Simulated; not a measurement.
# Er2Sb4Ag2Ba2Mn2Se2F2, PBE: a self-consistent calculation at fixed positions

Program: an electronic-structure code (development build), plane waves with its own PAW datasets. The cell is a stack of two films. It was generated, and needn't be a real material.

## Input

Lengths are in Å, energies in eV and positions fractional. Keys for the starting density, mixing and convergence are left out.

```yaml
crystal:
  lattice:
    - [4.155191, 0.048071, -0.0864]
    - [0.048071, 4.338266, -0.080374]
    - [-0.419875, -0.390591, 21.762104]
  atoms:
    - { symbol: Er, position: [0.928571, 0.632734, 0.432129] }
    - { symbol: Er, position: [0.432963, 0.189625, 0.170409] }
    - { symbol: Sb, position: [0.935315, 0.674009, 0.213437] }
    - { symbol: Sb, position: [0.480485, 0.157301, 0.382512] }
    - { symbol: Ag, position: [0.441454, 0.680291, 0.304354] }
    - { symbol: Ag, position: [0.945214, 0.167237, 0.307756] }
    - { symbol: Sb, position: [0.459177, 0.679925, 0.063106] }
    - { symbol: Sb, position: [0.950126, 0.119708, 0.057673] }
    - { symbol: Ba, position: [0.117434, 0.473337, 0.764409] }
    - { symbol: Ba, position: [0.666341, 0.953044, 0.929165] }
    - { symbol: Mn, position: [0.190844, 0.935537, 0.61449] }
    - { symbol: Mn, position: [0.652131, 0.431101, 0.615029] }
    - { symbol: Se, position: [0.626798, 0.959195, 0.676387] }
    - { symbol: Se, position: [0.14522, 0.465898, 0.530212] }
    - { symbol: F, position: [0.127158, 0.94715, 0.839682] }
    - { symbol: F, position: [0.667581, 0.405598, 0.847457] }
kpoints:
  mp_grid: { grid: [4, 4, 1], shift: [0.5, 0.0, 0.5] }
magnetization:
  spin_polarized: false
scf:
  occupations: { method: fermi_dirac }
  lower_state_search: "off"
hamiltonian:
  pseudopotentials: { kind: paw }
  xc: pbe
basis:
  ecutwfc: 420
```

## Result

- Free energy: -97550.9675 eV per cell, -6096.9355 eV per atom (its zero depends on the PAW datasets)
- Energy extrapolated to zero smearing: -97550.2631 eV per cell
- Valence electrons: 238
- k-points at the start of the run: 8
- Spin: not polarised

Electrons near each atom are the smooth valence density's integral over a sphere (radii in Å: Er 1.40, Sb 1.40, Ag 1.40, Ba 1.40, Mn 1.40, Se 1.40, F 0.96). The spheres may overlap, only waves up to 11 Å⁻¹ are summed, and the values aren't ionic charges.

| Atom | Electrons |
|---|---|
| Er 1 | 20.14 |
| Er 2 | 20.02 |
| Sb 3 | 13.20 |
| Sb 4 | 13.37 |
| Ag 5 | 18.17 |
| Ag 6 | 18.20 |
| Sb 7 | 13.20 |
| Sb 8 | 13.25 |
| Ba 9 | 7.33 |
| Ba 10 | 7.39 |
| Mn 11 | 14.33 |
| Mn 12 | 14.17 |
| Se 13 | 15.24 |
| Se 14 | 15.09 |
| F 15 | 6.68 |
| F 16 | 6.68 |

Long-wave Fourier components of the smooth valence density, as its integral over the cell times exp(-iG·r), in electrons:

| h k l | d, Å | Re | Im |
|---|---|---|---|
| 0 0 1 | 21.738 | -30.1 | -36.5 |
| 0 0 2 | 10.869 | -15.9 | -15.5 |
| 0 0 3 | 7.246 | 19.7 | 5.69 |
| 0 0 4 | 5.434 | -32.0 | -17.4 |
| 0 0 5 | 4.348 | 9.03 | -27.3 |
| 0 1 0 | 4.335 | 0.89 | -0.24 |
| 0 1 -1 | 4.281 | 26.5 | -10.6 |
| 0 1 1 | 4.223 | 17.5 | -1.44 |
| 1 0 0 | 4.152 | -2.27 | 3.36 |
| 1 0 -1 | 4.108 | -10.4 | 3.18 |
| 0 1 -2 | 4.077 | -9.61 | 14.0 |
| 1 0 1 | 4.049 | -19.1 | 4.87 |
| 0 1 2 | 3.978 | -20.7 | -3.20 |
| 1 0 -2 | 3.931 | 24.6 | -20.0 |

This state isn't known to be the ground state.
